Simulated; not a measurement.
# I2Sb2Se4Mn2, a composed functional: a self-consistent calculation at fixed positions

Program: an electronic-structure code (development build), plane waves with its own PAW datasets. The cell is strained, with displaced atoms. It was generated, and needn't be a real material.

## Input

Lengths are in Å, energies in eV and positions fractional. Keys for the starting density, mixing and convergence are left out.

```yaml
crystal:
  lattice:
    - [-0.05574, 3.947593, 0.033463]
    - [6.777713, -2.065772, 0.220675]
    - [-0.13314, -0.086856, -9.907948]
  atoms:
    - { symbol: I, position: [0.380525, 0.701125, 0.950163] }
    - { symbol: I, position: [0.631984, 0.245425, 0.09363] }
    - { symbol: Sb, position: [0.302388, 0.599512, 0.297995] }
    - { symbol: Sb, position: [0.736451, 0.44028, 0.680709] }
    - { symbol: Se, position: [0.081784, 0.185185, 0.738883] }
    - { symbol: Se, position: [0.883526, 0.871573, 0.249899] }
    - { symbol: Se, position: [0.397551, 0.684105, 0.549107] }
    - { symbol: Se, position: [0.703393, 0.285909, 0.458435] }
    - { symbol: Mn, position: [0.030026, 0.015701, 0.496253] }
    - { symbol: Mn, position: [0.084161, 0.01271, 0.012499] }
kpoints:
  mp_grid: { grid: [5, 3, 2], shift: [0.5, 0.5, 0.5] }
magnetization:
  spin_polarized: false
scf:
  occupations: { method: fermi_dirac, width: 0.0344 }
  lower_state_search: "off"
hamiltonian:
  pseudopotentials: { kind: paw }
  xc:
    exchange: { pbe: { weight: 1.0, kappa: 1.113, mu: 0.1414 } }
    correlation: { pbe: { weight: 1.0, beta: 0.0762 } }
basis:
  ecutwfc: 420
```

## Result

- Free energy: -57148.3861 eV per cell, -5714.8386 eV per atom (its zero depends on the PAW datasets)
- Energy extrapolated to zero smearing: -57148.3449 eV per cell
- Valence electrons: 158
- k-points at the start of the run: 15
- Spin: not polarised

Electrons near each atom are the smooth valence density's integral over a sphere (radii in Å: I 1.40, Sb 1.40, Se 1.40, Mn 1.40). The spheres may overlap, only waves up to 11 Å⁻¹ are summed, and the values aren't ionic charges.

| Atom | Electrons |
|---|---|
| I 1 | 15.04 |
| I 2 | 15.13 |
| Sb 3 | 12.99 |
| Sb 4 | 13.10 |
| Se 5 | 14.96 |
| Se 6 | 14.97 |
| Se 7 | 14.99 |
| Se 8 | 15.05 |
| Mn 9 | 14.04 |
| Mn 10 | 14.27 |

Long-wave Fourier components of the smooth valence density, as its integral over the cell times exp(-iG·r), in electrons:

| h k l | d, Å | Re | Im |
|---|---|---|---|
| 0 0 1 | 9.896 | -12.0 | -5.43 |
| 0 1 0 | 6.744 | 7.19 | -4.02 |
| 0 1 -1 | 5.704 | -2.26 | 11.9 |
| 0 1 1 | 5.450 | 26.3 | -5.79 |
| 0 0 2 | 4.948 | 20.3 | -11.4 |
| 0 1 -2 | 4.086 | 28.1 | 1.52 |
| 0 1 2 | 3.899 | 0.36 | 0.79 |
| 1 -1 0 | 3.816 | 10.6 | 9.32 |
| 1 0 0 | 3.759 | 6.99 | -0.38 |
| 1 -1 -1 | 3.566 | 4.16 | -6.83 |
| 1 -1 1 | 3.556 | -2.27 | -3.17 |
| 1 0 -1 | 3.551 | -10.4 | -11.7 |
| 1 0 1 | 3.478 | 4.74 | -6.73 |
| 0 2 0 | 3.372 | -15.1 | -14.0 |

This state isn't known to be the ground state.
